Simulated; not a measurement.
# PbTl2Cl6, r2SCAN: a self-consistent calculation at fixed positions

Program: an electronic-structure code (development build), plane waves with its own PAW datasets. The cell is disordered. It was generated, and needn't be a real material.

## Input

Lengths are in Å, energies in eV and positions fractional. Keys for the starting density, mixing and convergence are left out.

```yaml
crystal:
  lattice:
    - [6.892694, 0.055873, 0.821668]
    - [-0.852031, 6.853083, -1.334879]
    - [-0.282271, -0.990293, 5.677831]
  atoms:
    - { symbol: Pb, position: [0.837231, 0.264546, 0.845606] }
    - { symbol: Tl, position: [0.439298, 0.704776, 0.670309] }
    - { symbol: Tl, position: [0.3763, 0.409115, 0.042593] }
    - { symbol: Cl, position: [0.05518, 0.114432, 0.201493] }
    - { symbol: Cl, position: [0.1971, 0.026278, 0.598165] }
    - { symbol: Cl, position: [0.942178, 0.628285, 0.623173] }
    - { symbol: Cl, position: [0.048292, 0.699735, 0.167268] }
    - { symbol: Cl, position: [0.709198, 0.900511, 0.330951] }
    - { symbol: Cl, position: [0.644328, 0.305386, 0.387176] }
kpoints:
  mp_grid: { grid: [3, 3, 4], shift: [0.5, 0.5, 0.0] }
magnetization:
  spin_polarized: false
scf:
  occupations: { method: methfessel_paxton, width: 0.1076 }
  lower_state_search: "off"
hamiltonian:
  pseudopotentials: { kind: paw }
  xc: r2scan
basis:
  ecutwfc: 500
```

## Result

- Free energy: -41343.0832 eV per cell, -4593.6759 eV per atom (its zero depends on the PAW datasets)
- Energy extrapolated to zero smearing: -41343.0806 eV per cell
- Valence electrons: 82
- k-points at the start of the run: 19
- Spin: not polarised

Electrons near each atom are the smooth valence density's integral over a sphere (radii in Å: Pb 1.40, Tl 1.40, Cl 1.28). The spheres may overlap, only waves up to 11 Å⁻¹ are summed, and the values aren't ionic charges.

| Atom | Electrons |
|---|---|
| Pb 1 | 11.64 |
| Tl 2 | 11.10 |
| Tl 3 | 11.12 |
| Cl 4 | 6.10 |
| Cl 5 | 6.09 |
| Cl 6 | 6.04 |
| Cl 7 | 6.04 |
| Cl 8 | 6.09 |
| Cl 9 | 6.12 |

Long-wave Fourier components of the smooth valence density, as its integral over the cell times exp(-iG·r), in electrons:

| h k l | d, Å | Re | Im |
|---|---|---|---|
| 1 0 0 | 6.877 | 2.05 | 1.39 |
| 0 1 0 | 6.547 | -6.00 | -4.06 |
| 0 0 1 | 5.409 | -0.18 | 3.46 |
| 0 1 -1 | 5.120 | -6.48 | -8.25 |
| 1 -1 0 | 5.053 | 0.86 | 4.66 |
| 1 1 0 | 4.482 | 15.4 | -1.67 |
| 1 -1 1 | 4.350 | -0.87 | -5.86 |
| 1 0 1 | 4.295 | 2.71 | -6.74 |
| 1 0 -1 | 4.208 | 2.90 | -1.17 |
| 1 1 -1 | 3.900 | -12.5 | 3.10 |
| 0 1 1 | 3.606 | -10.0 | -15.9 |
| 2 0 0 | 3.438 | 3.80 | 9.84 |
| 0 2 -1 | 3.356 | -8.06 | 15.0 |
| 0 2 0 | 3.273 | -12.0 | -0.91 |

This state isn't known to be the ground state.
